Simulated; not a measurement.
# RhMg4Ge3, a composed functional: a self-consistent calculation at fixed positions

Program: an electronic-structure code (development build), plane waves with its own PAW datasets. The cell is a known structure type with other elements put in, then strained and with its atoms displaced. It was generated, and needn't be a real material.

## Input

Lengths are in Å, energies in eV and positions fractional. Keys for the starting density, mixing and convergence are left out.

```yaml
crystal:
  lattice:
    - [4.459834, 0.115217, 0.102073]
    - [0.115217, 4.372437, 0.049647]
    - [0.192668, 0.093712, 8.006062]
  atoms:
    - { symbol: Rh, position: [0.002203, 0.001702, 0.002465] }
    - { symbol: Mg, position: [0.01264, 0.502027, 0.314141] }
    - { symbol: Mg, position: [0.488823, 0.029006, 0.31629] }
    - { symbol: Mg, position: [0.996011, 0.510938, 0.685861] }
    - { symbol: Mg, position: [0.512103, 0.021381, 0.678872] }
    - { symbol: Ge, position: [0.008008, 0.014611, 0.496517] }
    - { symbol: Ge, position: [0.504915, 0.490008, 0.146426] }
    - { symbol: Ge, position: [0.499099, 0.502062, 0.855235] }
kpoints:
  mp_grid: { grid: [4, 4, 3], shift: [0.5, 0.5, 0.5] }
magnetization:
  spin_polarized: false
scf:
  occupations: { method: fermi_dirac }
  lower_state_search: "off"
hamiltonian:
  pseudopotentials: { kind: paw }
  xc: { exchange: { pbe: 0.23, b88: 0.77 }, correlation: pbe }
basis:
  ecutwfc: 420
```

## Result

- Free energy: -27024.7270 eV per cell, -3378.0909 eV per atom (its zero depends on the PAW datasets)
- Energy extrapolated to zero smearing: -27024.6328 eV per cell
- Valence electrons: 99
- k-points at the start of the run: 24
- Spin: not polarised

Electrons near each atom are the smooth valence density's integral over a sphere (radii in Å: Rh 1.40, Mg 1.40, Ge 1.40). The spheres may overlap, only waves up to 11 Å⁻¹ are summed, and the values aren't ionic charges.

| Atom | Electrons |
|---|---|
| Rh 1 | 15.76 |
| Mg 2 | 9.16 |
| Mg 3 | 9.17 |
| Mg 4 | 9.13 |
| Mg 5 | 9.12 |
| Ge 6 | 13.26 |
| Ge 7 | 13.09 |
| Ge 8 | 13.09 |

Long-wave Fourier components of the smooth valence density, as its integral over the cell times exp(-iG·r), in electrons:

| h k l | d, Å | Re | Im |
|---|---|---|---|
| 0 0 1 | 7.998 | 3.66 | -0.74 |
| 1 0 0 | 4.452 | 2.23 | -0.89 |
| 0 1 0 | 4.367 | 1.96 | -3.73 |
| 0 0 2 | 3.999 | -2.94 | -0.17 |
| 1 0 1 | 3.968 | -12.9 | 0.44 |
| 0 1 1 | 3.868 | -13.5 | 0.93 |
| 1 0 -1 | 3.816 | -9.76 | 0.93 |
| 0 1 -1 | 3.799 | -10.5 | 1.74 |
| 1 1 0 | 3.201 | 12.5 | 1.87 |
| 1 0 2 | 3.046 | 26.8 | -0.14 |
| 1 -1 0 | 3.040 | 12.0 | -2.76 |
| 1 1 1 | 3.023 | 24.3 | -0.33 |
| 0 1 2 | 2.981 | 25.9 | -0.09 |
| 1 1 -1 | 2.923 | 23.8 | 0.20 |

This state isn't known to be the ground state.
